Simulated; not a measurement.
# SBeO4, a composed functional: a self-consistent calculation at fixed positions

Program: an electronic-structure code (development build), plane waves with its own PAW datasets. The cell is strained, with displaced atoms. It was generated, and needn't be a real material.

## Input

Lengths are in Å, energies in eV and positions fractional. Keys for the starting density, mixing and convergence are left out.

```yaml
crystal:
  lattice:
    - [0.02716, 4.639537, -0.029612]
    - [4.670675, 0.02716, -0.003043]
    - [2.351256, 2.356101, -3.588483]
  atoms:
    - { symbol: S, position: [0.983874, 0.03036, 0.007238] }
    - { symbol: Be, position: [0.729312, 0.268818, 0.531534] }
    - { symbol: O, position: [0.399251, 0.010763, 0.696956] }
    - { symbol: O, position: [0.936904, 0.095872, 0.295446] }
    - { symbol: O, position: [0.911785, 0.286922, 0.708213] }
    - { symbol: O, position: [0.785293, 0.648759, 0.218042] }
kpoints:
  mp_grid: { grid: [3, 3, 3], shift: [0, 0, 0] }
magnetization:
  spin_polarized: false
scf:
  occupations: { method: gaussian, width: 0.0237 }
hamiltonian:
  pseudopotentials: { kind: paw }
  xc: { exchange: pbe, correlation: pbe, exx: { coeff: 0.353 } }
basis:
  ecutwfc: 420
```

## Result

The hybrid ran on the mesh above. Its free energy and density were then corrected to a 5×5×5 mesh, by adding the change that a PBE run showed between the two meshes.

- Free energy: -3263.3314 eV per cell, -543.8886 eV per atom (its zero depends on the PAW datasets)
- Valence electrons: 32
- k-points at the start of the run: 14
- Spin: not polarised

Electrons near each atom are the smooth valence density's integral over a sphere (radii in Å: S 1.32, Be 1.31, O 0.95). The spheres may overlap, only waves up to 11 Å⁻¹ are summed, and the values aren't ionic charges.

| Atom | Electrons |
|---|---|
| S 1 | 8.09 |
| Be 2 | 5.30 |
| O 3 | 5.70 |
| O 4 | 5.96 |
| O 5 | 5.93 |
| O 6 | 5.93 |

Long-wave Fourier components of the smooth valence density, as the integral over the cell of the density times exp(-iG·r), in electrons:

| h k l | d, Å | Re | Im |
|---|---|---|---|
| 1 0 1 | 3.913 | 9.20 | -5.15 |
| 0 1 1 | 3.911 | 6.48 | 5.76 |
| 0 1 0 | 3.907 | 8.00 | -5.37 |
| 1 0 0 | 3.868 | 8.92 | 7.60 |
| 0 0 1 | 3.572 | -1.13 | -0.12 |
| 1 1 1 | 3.311 | 4.64 | -0.89 |
| 1 -1 0 | 3.272 | 0.51 | 1.17 |
| 1 1 2 | 2.440 | -0.11 | 11.2 |
| 1 -1 1 | 2.423 | 3.03 | -10.8 |
| 1 1 0 | 2.416 | -0.19 | -8.05 |
| 1 -1 -1 | 2.403 | 2.98 | 9.00 |
| 0 2 1 | 2.335 | -7.30 | -0.56 |
| 2 0 1 | 2.320 | -3.08 | 1.16 |
| 1 0 2 | 2.130 | -2.45 | -2.47 |

This state isn't known to be the ground state.
